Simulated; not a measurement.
# P2K4Be, r2SCAN: a self-consistent calculation at fixed positions

Program: an electronic-structure code (development build), plane waves with its own PAW datasets. The cell matches entry 8104383 of the Crystallography Open Database, at 1.038 times its volume per atom.

## Input

Lengths are in Å, energies in eV and positions fractional. Keys for the starting density, mixing and convergence are left out.

```yaml
crystal:
  lattice:
    - [5.658046, 0.0, 0.0]
    - [-2.829023, 4.900012, 0.0]
    - [0.0, -3.266671, 8.482341]
  atoms:
    - { symbol: P, position: [0.07885, 0.1577, 0.23655] }
    - { symbol: P, position: [0.92115, 0.8423, 0.76345] }
    - { symbol: K, position: [0.37662, 0.75324, 0.12986] }
    - { symbol: K, position: [0.62338, 0.24676, 0.87014] }
    - { symbol: K, position: [0.20862, 0.41724, 0.62586] }
    - { symbol: K, position: [0.79138, 0.58276, 0.37414] }
    - { symbol: Be, position: [0.0, 0.0, 0.0] }
kpoints:
  mp_grid: { grid: [4, 4, 2], shift: [0.0, 0.0, 0.5] }
magnetization:
  spin_polarized: false
scf:
  occupations: { method: fermi_dirac, width: 0.0162 }
  lower_state_search: "off"
hamiltonian:
  pseudopotentials: { kind: paw }
  xc: r2scan
basis:
  ecutwfc: 500
```

## Result

- Free energy: -7785.1893 eV per cell, -1112.1699 eV per atom (its zero depends on the PAW datasets)
- Energy extrapolated to zero smearing: -7785.1893 eV per cell
- Valence electrons: 48
- k-points at the start of the run: 10
- Spin: not polarised

Electrons near each atom are the smooth valence density's integral over a sphere (radii in Å: P 1.39, K 1.40, Be 1.31). The spheres may overlap, only waves up to 11 Å⁻¹ are summed, and the values aren't ionic charges.

| Atom | Electrons |
|---|---|
| P 1 | 4.44 |
| P 2 | 4.44 |
| K 3 | 7.83 |
| K 4 | 7.83 |
| K 5 | 7.83 |
| K 6 | 7.83 |
| Be 7 | 2.11 |

Long-wave Fourier components of the smooth valence density, as its integral over the cell times exp(-iG·r), in electrons:

| h k l | d, Å | Re | Im |
|---|---|---|---|
| 0 0 1 | 8.482 | 2.22 | 0.00 |
| 0 1 -1 | 4.812 | 1.53 | 0.00 |
| 1 0 0 | 4.812 | 1.53 | 0.00 |
| 1 -1 0 | 4.812 | 1.53 | 0.00 |
| 1 0 -1 | 4.573 | -6.31 | 0.00 |
| 1 -1 1 | 4.573 | -6.31 | 0.00 |
| 0 1 0 | 4.573 | -6.31 | 0.00 |
| 0 0 2 | 4.241 | -6.56 | 0.00 |
| 0 1 -2 | 3.882 | -7.48 | 0.00 |
| 1 0 1 | 3.882 | -7.48 | 0.00 |
| 1 -1 -1 | 3.882 | -7.48 | 0.00 |
| 0 1 1 | 3.530 | 16.4 | 0.00 |
| 1 0 -2 | 3.530 | 16.4 | 0.00 |
| 1 -1 2 | 3.530 | 16.4 | 0.00 |

This state isn't known to be the ground state.
